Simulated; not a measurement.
# Y2Se2F6Ga3Lu, revPBE: a self-consistent calculation at fixed positions

Program: an electronic-structure code (development build), plane waves with its own PAW datasets. The cell is a stack of two films. It was generated, and needn't be a real material.

## Input

Lengths are in Å, energies in eV and positions fractional. Keys for the starting density, mixing and convergence are left out.

```yaml
crystal:
  lattice:
    - [4.908778, 0.018379, -0.01349]
    - [0.016427, 4.383198, -0.005456]
    - [-0.032635, -0.014768, 11.975989]
  atoms:
    - { symbol: "Y", position: [0.962641, 0.057357, 0.448318] }
    - { symbol: "Y", position: [0.485169, 0.545754, 0.189595] }
    - { symbol: Se, position: [0.991712, 0.992416, 0.094208] }
    - { symbol: Se, position: [0.464017, 0.612991, 0.538251] }
    - { symbol: F, position: [0.959442, 0.645578, 0.06286] }
    - { symbol: F, position: [0.488942, 0.964879, 0.550475] }
    - { symbol: F, position: [0.182719, 0.041082, 0.2149] }
    - { symbol: F, position: [0.711839, 0.545966, 0.421968] }
    - { symbol: F, position: [0.260397, 0.538816, 0.418229] }
    - { symbol: F, position: [0.716836, 0.038943, 0.206905] }
    - { symbol: Ga, position: [0.103558, 0.428845, 0.756993] }
    - { symbol: Ga, position: [0.616478, 0.952647, 0.752873] }
    - { symbol: Ga, position: [0.611773, 0.445287, 0.897595] }
    - { symbol: Lu, position: [0.081707, 0.939303, 0.890353] }
kpoints:
  mp_grid: { grid: [4, 4, 2], shift: [0.0, 0.5, 0.5] }
magnetization:
  spin_polarized: false
scf:
  occupations: { method: fermi_dirac }
  lower_state_search: "off"
hamiltonian:
  pseudopotentials: { kind: paw }
  xc: revpbe
basis:
  ecutwfc: 420
```

## Result

- Free energy: -49602.2376 eV per cell, -3543.0170 eV per atom (its zero depends on the PAW datasets)
- Energy extrapolated to zero smearing: -49602.0908 eV per cell
- Valence electrons: 160
- k-points at the start of the run: 16
- Spin: not polarised

Electrons near each atom are the smooth valence density's integral over a sphere (radii in Å: Y 1.40, Se 1.40, F 0.96, Ga 1.40, Lu 1.40). The spheres may overlap, only waves up to 11 Å⁻¹ are summed, and the values aren't ionic charges.

| Atom | Electrons |
|---|---|
| Y 1 | 8.70 |
| Y 2 | 8.71 |
| Se 3 | 17.24 |
| Se 4 | 17.08 |
| F 5 | 6.95 |
| F 6 | 6.97 |
| F 7 | 6.82 |
| F 8 | 6.77 |
| F 9 | 6.79 |
| F 10 | 6.76 |
| Ga 11 | 11.89 |
| Ga 12 | 11.84 |
| Ga 13 | 11.82 |
| Lu 14 | 23.09 |

Long-wave Fourier components of the smooth valence density, as its integral over the cell times exp(-iG·r), in electrons:

| h k l | d, Å | Re | Im |
|---|---|---|---|
| 0 0 1 | 11.976 | 12.6 | 10.1 |
| 0 0 2 | 5.988 | 8.13 | 10.3 |
| 1 0 0 | 4.909 | 9.99 | -2.39 |
| 1 0 -1 | 4.551 | 30.9 | 4.67 |
| 1 0 1 | 4.533 | 37.8 | -1.81 |
| 0 1 0 | 4.383 | 14.7 | 17.3 |
| 0 1 -1 | 4.119 | 23.6 | -0.79 |
| 0 1 1 | 4.113 | 20.0 | -3.51 |
| 0 0 3 | 3.992 | -46.5 | -4.01 |
| 1 0 -2 | 3.806 | -1.50 | -10.0 |
| 1 0 2 | 3.786 | 4.51 | 9.09 |
| 0 1 -2 | 3.541 | -11.6 | 21.1 |
| 0 1 2 | 3.533 | -5.10 | 7.03 |
| 1 1 0 | 3.282 | 34.4 | -4.12 |

This state isn't known to be the ground state.
